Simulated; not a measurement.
# Zr6Ga4, a composed functional: a self-consistent calculation at fixed positions

Program: an electronic-structure code (development build), plane waves with its own PAW datasets. The cell matches entry 1522710 of the Crystallography Open Database, at 1.041 times its volume per atom.

## Input

Lengths are in Å, energies in eV and positions fractional. Keys for the starting density, mixing and convergence are left out.

```yaml
crystal:
  lattice:
    - [7.448649, 0.0, 0.0]
    - [0.0, 7.448649, 0.0]
    - [0.0, 0.0, 3.742062]
  atoms:
    - { symbol: Zr, position: [0.0, 0.0, 0.0] }
    - { symbol: Zr, position: [0.5, 0.5, 0.0] }
    - { symbol: Zr, position: [0.18, 0.68, 0.5] }
    - { symbol: Zr, position: [0.32, 0.18, 0.5] }
    - { symbol: Zr, position: [0.82, 0.32, 0.5] }
    - { symbol: Zr, position: [0.68, 0.82, 0.5] }
    - { symbol: Ga, position: [0.38, 0.88, 0.0] }
    - { symbol: Ga, position: [0.12, 0.38, 0.0] }
    - { symbol: Ga, position: [0.62, 0.12, 0.0] }
    - { symbol: Ga, position: [0.88, 0.62, 0.0] }
kpoints:
  mp_grid: { grid: [3, 3, 5], shift: [0.0, 0.0, 0.5] }
magnetization:
  spin_polarized: false
scf:
  occupations: { method: fermi_dirac }
  lower_state_search: "off"
hamiltonian:
  pseudopotentials: { kind: paw }
  xc: { exchange: rpbe, correlation: lda }
basis:
  ecutwfc: 420
```

## Result

- Free energy: -40708.2480 eV per cell, -4070.8248 eV per atom (its zero depends on the PAW datasets)
- Energy extrapolated to zero smearing: -40708.0589 eV per cell
- Valence electrons: 124
- k-points at the start of the run: 9
- Spin: not polarised

Electrons near each atom are the smooth valence density's integral over a sphere (radii in Å: Zr 1.40, Ga 1.40). The spheres may overlap, only waves up to 11 Å⁻¹ are summed, and the values aren't ionic charges.

| Atom | Electrons |
|---|---|
| Zr 1 | 9.97 |
| Zr 2 | 9.97 |
| Zr 3 | 9.97 |
| Zr 4 | 9.97 |
| Zr 5 | 9.97 |
| Zr 6 | 9.97 |
| Ga 7 | 12.35 |
| Ga 8 | 12.35 |
| Ga 9 | 12.35 |
| Ga 10 | 12.35 |

Long-wave Fourier components of the smooth valence density, as its integral over the cell times exp(-iG·r), in electrons:

| h k l | d, Å | Re | Im |
|---|---|---|---|
| 1 1 0 | 5.267 | -12.4 | 0.00 |
| 1 -1 0 | 5.267 | -12.4 | 0.00 |
| 0 0 1 | 3.742 | 26.0 | 0.00 |
| 0 2 0 | 3.724 | -1.59 | 0.00 |
| 2 0 0 | 3.724 | -1.59 | 0.00 |
| 1 2 0 | 3.331 | 7.94 | 0.00 |
| 1 -2 0 | 3.331 | -7.94 | 0.00 |
| 2 1 0 | 3.331 | -7.94 | 0.00 |
| 2 -1 0 | 3.331 | 7.94 | 0.00 |
| 1 1 1 | 3.050 | -3.17 | 0.00 |
| 1 1 -1 | 3.050 | -3.17 | 0.00 |
| 1 -1 1 | 3.050 | -3.17 | 0.00 |
| 1 -1 -1 | 3.050 | -3.17 | 0.00 |
| 0 2 1 | 2.640 | 24.8 | 0.00 |

This state isn't known to be the ground state.
